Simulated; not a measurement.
# Os2Si2Th, r2SCAN0: a self-consistent calculation at fixed positions

Program: an electronic-structure code (development build), plane waves with its own PAW datasets. The cell is a known structure type with other elements put in, then strained and with its atoms displaced. It was generated, and needn't be a real material.

## Input

Lengths are in Å, energies in eV and positions fractional. Keys for the starting density, mixing and convergence are left out.

```yaml
crystal:
  lattice:
    - [-0.004534, 4.088318, -0.003769]
    - [4.092559, -0.004534, 0.000635]
    - [2.043226, 2.046561, -5.062983]
  atoms:
    - { symbol: Os, position: [0.705228, 0.221947, 0.532565] }
    - { symbol: Os, position: [0.234677, 0.774478, 0.511892] }
    - { symbol: Si, position: [0.362535, 0.440303, 0.22649] }
    - { symbol: Si, position: [0.6613, 0.607624, 0.74677] }
    - { symbol: Th, position: [0.00774, 0.942205, 0.007554] }
kpoints:
  mp_grid: { grid: [3, 3, 3], shift: [0, 0, 0] }
magnetization:
  spin_polarized: false
scf:
  occupations: { method: fermi_dirac }
hamiltonian:
  pseudopotentials: { kind: paw }
  xc: r2scan0
basis:
  ecutwfc: 500
```

## Result

The hybrid ran on the mesh above. Its free energy and density were then corrected to a 5×5×4 mesh, by adding the change that an r2SCAN run showed between the two meshes.

- Free energy: -37309.1213 eV per cell, -7461.8243 eV per atom (its zero depends on the PAW datasets)
- Valence electrons: 52
- k-points at the start of the run: 14
- Spin: not polarised

Electrons near each atom are the smooth valence density's integral over a sphere (radii in Å: Os 1.40, Si 1.40, Th 1.40). The spheres may overlap, only waves up to 11 Å⁻¹ are summed, and the values aren't ionic charges.

| Atom | Electrons |
|---|---|
| Os 1 | 15.20 |
| Os 2 | 15.24 |
| Si 3 | 3.91 |
| Si 4 | 4.44 |
| Th 5 | 8.57 |

Long-wave Fourier components of the smooth valence density, as its integral over the cell times exp(-iG·r), in electrons:

| h k l | d, Å | Re | Im |
|---|---|---|---|
| 0 0 1 | 5.061 | -17.7 | 3.33 |
| 0 1 0 | 3.795 | 5.85 | 2.59 |
| 0 1 1 | 3.794 | 1.19 | 2.24 |
| 1 0 1 | 3.793 | 3.14 | -0.56 |
| 1 0 0 | 3.788 | 1.50 | -0.53 |
| 1 -1 0 | 2.896 | -12.3 | -4.42 |
| 1 1 1 | 2.889 | -12.0 | -0.45 |
| 1 0 2 | 2.605 | 3.84 | -0.36 |
| 0 1 -1 | 2.604 | -0.50 | 0.39 |
| 0 1 2 | 2.603 | 4.14 | 0.61 |
| 1 0 -1 | 2.600 | 5.93 | 0.60 |
| 0 0 2 | 2.531 | 15.2 | -4.55 |
| 1 -1 1 | 2.515 | 17.2 | -0.38 |
| 1 -1 -1 | 2.512 | 15.8 | 3.80 |

This state isn't known to be the ground state.
